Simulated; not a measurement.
# Ge4Fe2Ce2, PBE +U: a self-consistent calculation at fixed positions

Program: an electronic-structure code (development build), plane waves with its own PAW datasets. The cell is a known structure type with other elements put in, at an estimated volume. It was generated, and needn't be a real material.

## Input

Lengths are in Å, energies in eV and positions fractional. Keys for the starting density, mixing and convergence are left out.

```yaml
crystal:
  lattice:
    - [4.23917444, 0.0, 0.0]
    - [2.11958671, -8.44077429, 0.0]
    - [0.0, 0.0, -4.15990849]
  atoms:
    - { symbol: Ge, position: [0.4508, 0.0984, 0.75] }
    - { symbol: Ge, position: [0.5492, 0.9016, 0.25] }
    - { symbol: Ge, position: [0.7482, 0.5036, 0.75] }
    - { symbol: Ge, position: [0.2518, 0.4964, 0.25] }
    - { symbol: Fe, position: [0.3167, 0.3666, 0.75], spin: 4.0 }
    - { symbol: Fe, position: [0.6833, 0.6334, 0.25], spin: 4.0 }
    - { symbol: Ce, position: [0.105, 0.79, 0.75], spin: 1.0 }
    - { symbol: Ce, position: [0.895, 0.21, 0.25], spin: 1.0 }
kpoints:
  mp_grid: { grid: [5, 2, 4], shift: [0.0, 0.5, 0.0] }
magnetization:
  spin_polarized: true
scf:
  occupations: { method: cold, width: 0.0901 }
  lower_state_search: full
hamiltonian:
  pseudopotentials: { kind: paw }
  xc: pbe
  hubbard:
    projectors: all-electron-ortho-atomic
    sites:
      - { species: Ce, l: f, u_eff: 6.82 }
      - { species: Fe, l: d, u_eff: 2.7 }
basis:
  ecutwfc: 420
```

## Result

- Free energy: -39289.9922 eV per cell, -4911.2490 eV per atom (its zero depends on the PAW datasets)
- Energy extrapolated to zero smearing: -39289.9918 eV per cell
- Valence electrons: 112
- k-points at the start of the run: 20 (the crystal's symmetry wasn't imposed)
- Spin: collinear
- Total spin moment of the cell: about 1.9 μB

Electrons near each atom are the smooth valence density's integral over a sphere (radii in Å: Ge 1.40, Fe 1.40, Ce 1.40). The spheres may overlap, only waves up to 11 Å⁻¹ are summed, and the values aren't ionic charges. The spin moments are the program's own, from other spheres that don't overlap.

| Atom | Electrons | Spin moment, μB |
|---|---|---|
| Ge 1 | 13.18 | -0.01 |
| Ge 2 | 13.18 | -0.01 |
| Ge 3 | 13.37 | -0.06 |
| Ge 4 | 13.37 | -0.06 |
| Fe 5 | 16.12 | 1.92 |
| Fe 6 | 16.12 | 1.92 |
| Ce 7 | 9.38 | -0.99 |
| Ce 8 | 9.38 | -0.99 |

Long-wave Fourier components of the smooth valence density, as its integral over the cell times exp(-iG·r), in electrons:

| h k l | d, Å | Re | Im |
|---|---|---|---|
| 0 1 0 | 8.441 | -20.1 | 0.00 |
| 0 2 0 | 4.220 | 14.8 | 0.00 |
| 1 0 0 | 4.112 | -21.5 | 0.00 |
| 1 1 0 | 4.112 | -21.6 | 0.00 |
| 0 1 1 | 3.731 | 19.1 | 0.00 |
| 0 1 -1 | 3.731 | -19.1 | 0.00 |
| 1 -1 0 | 3.386 | 7.31 | 0.00 |
| 1 2 0 | 3.386 | 7.27 | 0.00 |
| 0 2 1 | 2.963 | -7.85 | 0.00 |
| 0 2 -1 | 2.963 | 7.85 | 0.00 |
| 1 0 1 | 2.924 | 12.7 | 0.00 |
| 1 0 -1 | 2.924 | -12.7 | 0.00 |
| 1 1 1 | 2.924 | -12.7 | 0.00 |
| 1 1 -1 | 2.924 | 12.7 | 0.00 |

This state isn't known to be the ground state. An open f shell has many self-consistent states, and a run often ends in a higher one.
